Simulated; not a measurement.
# Cu2O4Cs4, PBE +U: a self-consistent calculation at fixed positions

Program: an electronic-structure code (development build), plane waves with its own PAW datasets. The cell matches entry 1536867 of the Crystallography Open Database, at 1.012 times its volume per atom.

## Input

Lengths are in Å, energies in eV and positions fractional. Keys for the starting density, mixing and convergence are left out.

```yaml
crystal:
  lattice:
    - [-3.99348241, 3.99348241, 14.6193388]
    - [1.9967412, -1.9967412, 7.3096694]
    - [1.9967412, 1.9967412, -7.3096694]
  atoms:
    - { symbol: Cu, position: [0.0, 0.0, 0.0], spin: 1.0 }
    - { symbol: Cu, position: [0.5, 0.0, 0.0], spin: 1.0 }
    - { symbol: O, position: [0.0, 0.5, 0.5], spin: 0.0 }
    - { symbol: O, position: [0.5, 0.5, 0.5], spin: 0.0 }
    - { symbol: O, position: [0.25, 0.0, 0.5], spin: 0.0 }
    - { symbol: O, position: [0.75, 0.0, 0.5], spin: 0.0 }
    - { symbol: Cs, position: [0.125, 0.75, 0.5], spin: 0.0 }
    - { symbol: Cs, position: [0.625, 0.75, 0.5], spin: 0.0 }
    - { symbol: Cs, position: [0.375, 0.25, 0.5], spin: 0.0 }
    - { symbol: Cs, position: [0.875, 0.25, 0.5], spin: 0.0 }
kpoints:
  mp_grid: { grid: [3, 5, 6], shift: [0.0, 0.0, 0.0] }
magnetization:
  spin_polarized: true
scf:
  occupations: { method: fermi_dirac, width: 0.0192 }
hamiltonian:
  pseudopotentials: { kind: paw }
  xc: pbe
  hubbard:
    projectors: all-electron-ortho-atomic
    sites: [{ species: Cu, l: d, u_eff: 2.6 }]
basis:
  ecutwfc: 420
```

## Result

- Free energy: -38182.7806 eV per cell, -3818.2781 eV per atom (its zero depends on the PAW datasets)
- Energy extrapolated to zero smearing: -38182.7766 eV per cell
- Valence electrons: 98
- k-points at the start of the run: 46
- Spin: collinear
- Total spin moment of the cell: about -2.0 μB

Electrons near each atom are the smooth valence density's integral over a sphere (radii in Å: Cu 1.40, O 0.95, Cs 1.40). The spheres may overlap, only waves up to 11 Å⁻¹ are summed, and the values aren't ionic charges. The spin moments are the program's own, from other spheres that don't overlap.

| Atom | Electrons | Spin moment, μB |
|---|---|---|
| Cu 1 | 18.70 | -0.06 |
| Cu 2 | 18.70 | -0.06 |
| O 3 | 5.41 | -0.46 |
| O 4 | 5.41 | -0.46 |
| O 5 | 5.41 | -0.45 |
| O 6 | 5.41 | -0.45 |
| Cs 7 | 7.02 | 0.00 |
| Cs 8 | 7.02 | 0.00 |
| Cs 9 | 7.02 | 0.00 |
| Cs 10 | 7.02 | 0.00 |

Long-wave Fourier components of the smooth valence density, as its integral over the cell times exp(-iG·r), in electrons:

| h k l | d, Å | Re | Im |
|---|---|---|---|
| 2 1 -1 | 7.310 | 30.5 | 0.00 |
| 2 0 0 | 3.852 | 31.6 | 0.00 |
| 0 1 -1 | 3.852 | 31.6 | 0.00 |
| 0 1 0 | 3.852 | 31.6 | 0.00 |
| 2 0 -1 | 3.852 | 31.6 | 0.00 |
| 4 2 -2 | 3.655 | 68.1 | 0.00 |
| 4 1 -1 | 3.089 | 29.1 | 0.00 |
| 2 2 -2 | 3.089 | 29.1 | 0.00 |
| 2 2 -1 | 3.089 | 29.1 | 0.00 |
| 4 1 -2 | 3.089 | 29.1 | 0.00 |
| 0 0 1 | 2.824 | 1.07 | 0.00 |
| 2 -1 0 | 2.824 | 1.12 | 0.00 |
| 2 1 0 | 2.634 | 19.6 | 0.00 |
| 4 0 -1 | 2.634 | 19.5 | 0.00 |

This state isn't known to be the ground state.
